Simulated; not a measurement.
# SmRh3H2, r2SCAN: a self-consistent calculation at fixed positions

Program: an electronic-structure code (development build), plane waves with its own PAW datasets. The cell is a known structure type with other elements put in, at an estimated volume. It was generated, and needn't be a real material.

## Input

Lengths are in Å, energies in eV and positions fractional. Keys for the starting density, mixing and convergence are left out.

```yaml
crystal:
  lattice:
    - [2.72314016, 4.71661622, 0.0]
    - [-2.72314016, 4.71661622, 0.0]
    - [0.0, 0.0, 3.09624969]
  atoms:
    - { symbol: Sm, position: [0.0, 0.0, 0.0], spin: 5.0 }
    - { symbol: Rh, position: [0.5, 0.5, 0.5], spin: 1.0 }
    - { symbol: Rh, position: [0.5, 0.0, 0.5], spin: 1.0 }
    - { symbol: Rh, position: [0.0, 0.5, 0.5], spin: 1.0 }
    - { symbol: H, position: [0.33333, 0.33334, 0.0] }
    - { symbol: H, position: [0.66667, 0.66666, 0.0] }
kpoints:
  mp_grid: { grid: [4, 4, 6], shift: [0.0, 0.0, 0.5] }
magnetization:
  spin_polarized: true
scf:
  occupations: { method: fermi_dirac }
hamiltonian:
  pseudopotentials: { kind: paw }
  xc: r2scan
basis:
  ecutwfc: 500
```

## Result

- Free energy: -27536.3229 eV per cell, -4589.3872 eV per atom (its zero depends on the PAW datasets)
- Energy extrapolated to zero smearing: -27536.2169 eV per cell
- Valence electrons: 69
- k-points at the start of the run: 48 (the crystal's symmetry wasn't imposed)
- Spin: collinear
- Total spin moment of the cell: about 4.7 μB

Electrons near each atom are the smooth valence density's integral over a sphere (radii in Å: Sm 1.40, Rh 1.40, H 0.66). The spheres may overlap, only waves up to 11 Å⁻¹ are summed, and the values aren't ionic charges. The spin moments are the program's own, from other spheres that don't overlap.

| Atom | Electrons | Spin moment, μB |
|---|---|---|
| Sm 1 | 13.80 | 5.52 |
| Rh 2 | 16.23 | -0.31 |
| Rh 3 | 16.23 | -0.31 |
| Rh 4 | 16.23 | -0.32 |
| H 5 | 0.55 | 0.00 |
| H 6 | 0.55 | 0.00 |

Long-wave Fourier components of the smooth valence density, as its integral over the cell times exp(-iG·r), in electrons:

| h k l | d, Å | Re | Im |
|---|---|---|---|
| 0 1 0 | 4.717 | -2.76 | 0.00 |
| 1 0 0 | 4.717 | -2.77 | 0.00 |
| 1 1 0 | 4.717 | -2.76 | 0.00 |
| 0 0 1 | 3.096 | -22.9 | 0.00 |
| 1 -1 0 | 2.723 | -0.92 | 0.00 |
| 1 2 0 | 2.723 | -0.91 | 0.00 |
| 2 1 0 | 2.723 | -0.92 | 0.00 |
| 0 1 1 | 2.588 | 16.2 | 0.00 |
| 0 1 -1 | 2.588 | 16.2 | 0.00 |
| 1 0 1 | 2.588 | 16.2 | 0.00 |
| 1 0 -1 | 2.588 | 16.2 | 0.00 |
| 1 1 1 | 2.588 | 16.2 | 0.00 |
| 1 1 -1 | 2.588 | 16.2 | 0.00 |
| 0 2 0 | 2.358 | 31.2 | 0.00 |

This state isn't known to be the ground state. An open f shell has many self-consistent states, and a run often ends in a higher one.
